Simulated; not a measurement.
# FeF6Rb2K, a composed functional: a self-consistent calculation at fixed positions

Program: an electronic-structure code (development build), plane waves with its own PAW datasets. The cell is strained, with displaced atoms. It was generated, and needn't be a real material.

## Input

Lengths are in Å, energies in eV and positions fractional. Keys for the starting density, mixing and convergence are left out.

```yaml
crystal:
  lattice:
    - [0.116289, 4.593935, 4.454604]
    - [4.319408, 0.137241, 4.433652]
    - [4.278287, 4.531862, 0.178362]
  atoms:
    - { symbol: Fe, position: [0.009006, 0.004014, 0.981826] }
    - { symbol: F, position: [0.800597, 0.23117, 0.203422] }
    - { symbol: F, position: [0.192872, 0.790841, 0.22982] }
    - { symbol: F, position: [0.212152, 0.772184, 0.788722] }
    - { symbol: F, position: [0.780519, 0.228408, 0.775006] }
    - { symbol: F, position: [0.209661, 0.216475, 0.77864] }
    - { symbol: F, position: [0.76053, 0.81343, 0.210246] }
    - { symbol: Rb, position: [0.231095, 0.253414, 0.260762] }
    - { symbol: Rb, position: [0.752292, 0.750519, 0.741468] }
    - { symbol: K, position: [0.488156, 0.499969, 0.505636] }
kpoints:
  mp_grid: { grid: [4, 4, 4], shift: [0.5, 0.5, 0.0] }
magnetization:
  spin_polarized: false
scf:
  occupations: { method: methfessel_paxton, width: 0.1053 }
  lower_state_search: "off"
hamiltonian:
  pseudopotentials: { kind: paw }
  xc: { exchange: rpbe, correlation: none }
basis:
  ecutwfc: 420
```

## Result

- Free energy: -17242.2744 eV per cell, -1724.2274 eV per atom (its zero depends on the PAW datasets)
- Energy extrapolated to zero smearing: -17242.2653 eV per cell
- Valence electrons: 85
- k-points at the start of the run: 32
- Spin: not polarised

Electrons near each atom are the smooth valence density's integral over a sphere (radii in Å: Fe 1.40, F 0.96, Rb 1.40, K 1.40). The spheres may overlap, only waves up to 11 Å⁻¹ are summed, and the values aren't ionic charges.

| Atom | Electrons |
|---|---|
| Fe 1 | 16.83 |
| F 2 | 6.72 |
| F 3 | 6.70 |
| F 4 | 6.75 |
| F 5 | 6.70 |
| F 6 | 6.75 |
| F 7 | 6.71 |
| Rb 8 | 7.45 |
| Rb 9 | 7.46 |
| K 10 | 7.96 |

Long-wave Fourier components of the smooth valence density, as its integral over the cell times exp(-iG·r), in electrons:

| h k l | d, Å | Re | Im |
|---|---|---|---|
| 1 1 1 | 5.199 | 14.4 | 0.27 |
| 1 0 0 | 5.013 | 16.7 | -0.83 |
| 0 1 0 | 4.993 | 14.7 | -0.89 |
| 0 0 1 | 4.925 | 13.9 | 1.89 |
| 1 0 1 | 4.490 | 21.5 | 1.12 |
| 1 1 0 | 4.349 | 21.6 | -1.39 |
| 0 1 1 | 4.238 | 21.2 | -0.71 |
| 2 1 1 | 3.196 | 16.7 | -1.91 |
| 1 1 2 | 3.107 | 15.5 | 2.79 |
| 1 2 1 | 3.092 | 16.1 | 0.84 |
| 1 -1 0 | 3.058 | 15.7 | 1.51 |
| 0 1 -1 | 3.057 | 15.8 | -0.10 |
| 1 0 -1 | 2.982 | 15.5 | 0.22 |
| 2 1 2 | 2.741 | 2.90 | 0.40 |

This state isn't known to be the ground state.
